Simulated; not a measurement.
# GdB2Co3, revPBE: a self-consistent calculation at fixed positions

Program: an electronic-structure code (development build), plane waves with its own PAW datasets. The cell is a known structure type with other elements put in, at an estimated volume. It was generated, and needn't be a real material.

## Input

Lengths are in Å, energies in eV and positions fractional. Keys for the starting density, mixing and convergence are left out.

```yaml
crystal:
  lattice:
    - [5.061942, 0.0, 0.0]
    - [-2.530971, 4.383774, 0.0]
    - [0.0, 0.0, 3.018313]
  atoms:
    - { symbol: Gd, position: [0.0, 0.0, 0.0] }
    - { symbol: B, position: [0.3333, 0.6667, 0.0] }
    - { symbol: B, position: [0.6666, 0.3333, 0.0] }
    - { symbol: Co, position: [0.5, 0.0, 0.5] }
    - { symbol: Co, position: [0.5, 0.5, 0.5] }
    - { symbol: Co, position: [0.0, 0.5, 0.5] }
kpoints:
  mp_grid: { grid: [4, 4, 6], shift: [0.0, 0.0, 0.0] }
magnetization:
  spin_polarized: false
scf:
  occupations: { method: fermi_dirac }
  lower_state_search: "off"
hamiltonian:
  pseudopotentials: { kind: paw }
  xc: revpbe
basis:
  ecutwfc: 420
```

## Result

- Free energy: -25037.9213 eV per cell, -4172.9869 eV per atom (its zero depends on the PAW datasets)
- Energy extrapolated to zero smearing: -25037.4982 eV per cell
- Valence electrons: 75
- k-points at the start of the run: 28
- Spin: not polarised

Electrons near each atom are the smooth valence density's integral over a sphere (radii in Å: Gd 1.40, B 1.15, Co 1.39). The spheres may overlap, only waves up to 11 Å⁻¹ are summed, and the values aren't ionic charges.

| Atom | Electrons |
|---|---|
| Gd 1 | 15.94 |
| B 2 | 2.95 |
| B 3 | 2.95 |
| Co 4 | 17.29 |
| Co 5 | 17.29 |
| Co 6 | 17.29 |

Long-wave Fourier components of the smooth valence density, as its integral over the cell times exp(-iG·r), in electrons:

| h k l | d, Å | Re | Im |
|---|---|---|---|
| 0 1 0 | 4.384 | -3.11 | 0.00 |
| 1 0 0 | 4.384 | -3.11 | 0.00 |
| 1 -1 0 | 4.384 | -3.11 | 0.00 |
| 0 0 1 | 3.018 | -24.6 | 0.00 |
| 1 1 0 | 2.531 | -0.65 | 0.00 |
| 1 -2 0 | 2.531 | -0.65 | 0.00 |
| 2 -1 0 | 2.531 | -0.65 | 0.00 |
| 0 1 1 | 2.486 | 19.1 | 0.00 |
| 0 1 -1 | 2.486 | 19.1 | 0.00 |
| 1 0 1 | 2.486 | 19.1 | 0.00 |
| 1 0 -1 | 2.486 | 19.1 | 0.00 |
| 1 -1 1 | 2.486 | 19.1 | 0.00 |
| 1 -1 -1 | 2.486 | 19.1 | 0.00 |
| 0 2 0 | 2.192 | 37.6 | 0.00 |

This state isn't known to be the ground state.
